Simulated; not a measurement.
# Cr8Nb4, a composed functional: a self-consistent calculation at fixed positions

Program: an electronic-structure code (development build), plane waves with its own PAW datasets. The cell is a known structure type with other elements put in, at an estimated volume. It was generated, and needn't be a real material.

## Input

Lengths are in Å, energies in eV and positions fractional. Keys for the starting density, mixing and convergence are left out.

```yaml
crystal:
  lattice:
    - [4.843556, 0.0, 0.0]
    - [-2.421778, 4.194647, 0.0]
    - [0.0, 0.0, 7.92868]
  atoms:
    - { symbol: Cr, position: [0.833, 0.666, 0.25] }
    - { symbol: Cr, position: [0.167, 0.833, 0.75] }
    - { symbol: Cr, position: [0.334, 0.167, 0.25] }
    - { symbol: Cr, position: [0.167, 0.334, 0.75] }
    - { symbol: Cr, position: [0.833, 0.167, 0.25] }
    - { symbol: Cr, position: [0.666, 0.833, 0.75] }
    - { symbol: Nb, position: [0.3333, 0.6667, 0.063] }
    - { symbol: Nb, position: [0.6666, 0.3333, 0.563] }
    - { symbol: Nb, position: [0.3333, 0.6667, 0.437] }
    - { symbol: Nb, position: [0.6667, 0.3334, 0.937] }
    - { symbol: Cr, position: [0.0, 0.0, 0.0] }
    - { symbol: Cr, position: [0.0, 0.0, 0.5] }
kpoints:
  mp_grid: { grid: [4, 4, 3], shift: [0.0, 0.0, 0.0] }
magnetization:
  spin_polarized: false
scf:
  occupations: { method: gaussian, width: 0.0392 }
  lower_state_search: "off"
hamiltonian:
  pseudopotentials: { kind: paw }
  xc: { exchange: r2scan, correlation: pbe }
basis:
  ecutwfc: 500
```

## Result

- Free energy: -45308.0288 eV per cell, -3775.6691 eV per atom (its zero depends on the PAW datasets)
- Energy extrapolated to zero smearing: -45308.0224 eV per cell
- Valence electrons: 164
- k-points at the start of the run: 17
- Spin: not polarised

Electrons near each atom are the smooth valence density's integral over a sphere (radii in Å: Cr 1.40, Nb 1.40). The spheres may overlap, only waves up to 11 Å⁻¹ are summed, and the values aren't ionic charges.

| Atom | Electrons |
|---|---|
| Cr 1 | 14.08 |
| Cr 2 | 14.08 |
| Cr 3 | 14.08 |
| Cr 4 | 14.08 |
| Cr 5 | 14.08 |
| Cr 6 | 14.08 |
| Nb 7 | 11.41 |
| Nb 8 | 11.41 |
| Nb 9 | 11.41 |
| Nb 10 | 11.41 |
| Cr 11 | 14.08 |
| Cr 12 | 14.08 |

Long-wave Fourier components of the smooth valence density, as its integral over the cell times exp(-iG·r), in electrons:

| h k l | d, Å | Re | Im |
|---|---|---|---|
| 1 0 0 | 4.195 | 15.4 | 0.00 |
| 0 1 0 | 4.195 | 15.4 | 0.00 |
| 1 -1 0 | 4.195 | 15.4 | -0.01 |
| 0 0 2 | 3.964 | -19.3 | 0.00 |
| 0 1 1 | 3.708 | -7.44 | 0.00 |
| 0 1 -1 | 3.708 | 7.43 | 0.00 |
| 1 0 1 | 3.708 | 7.44 | 0.00 |
| 1 0 -1 | 3.708 | -7.43 | 0.00 |
| 1 -1 1 | 3.708 | -7.44 | 0.00 |
| 1 -1 -1 | 3.708 | 7.44 | 0.00 |
| 1 0 2 | 2.881 | 0.22 | 0.00 |
| 1 0 -2 | 2.881 | 0.23 | 0.00 |
| 0 1 2 | 2.881 | 0.22 | 0.00 |
| 0 1 -2 | 2.881 | 0.23 | 0.00 |

This state isn't known to be the ground state.
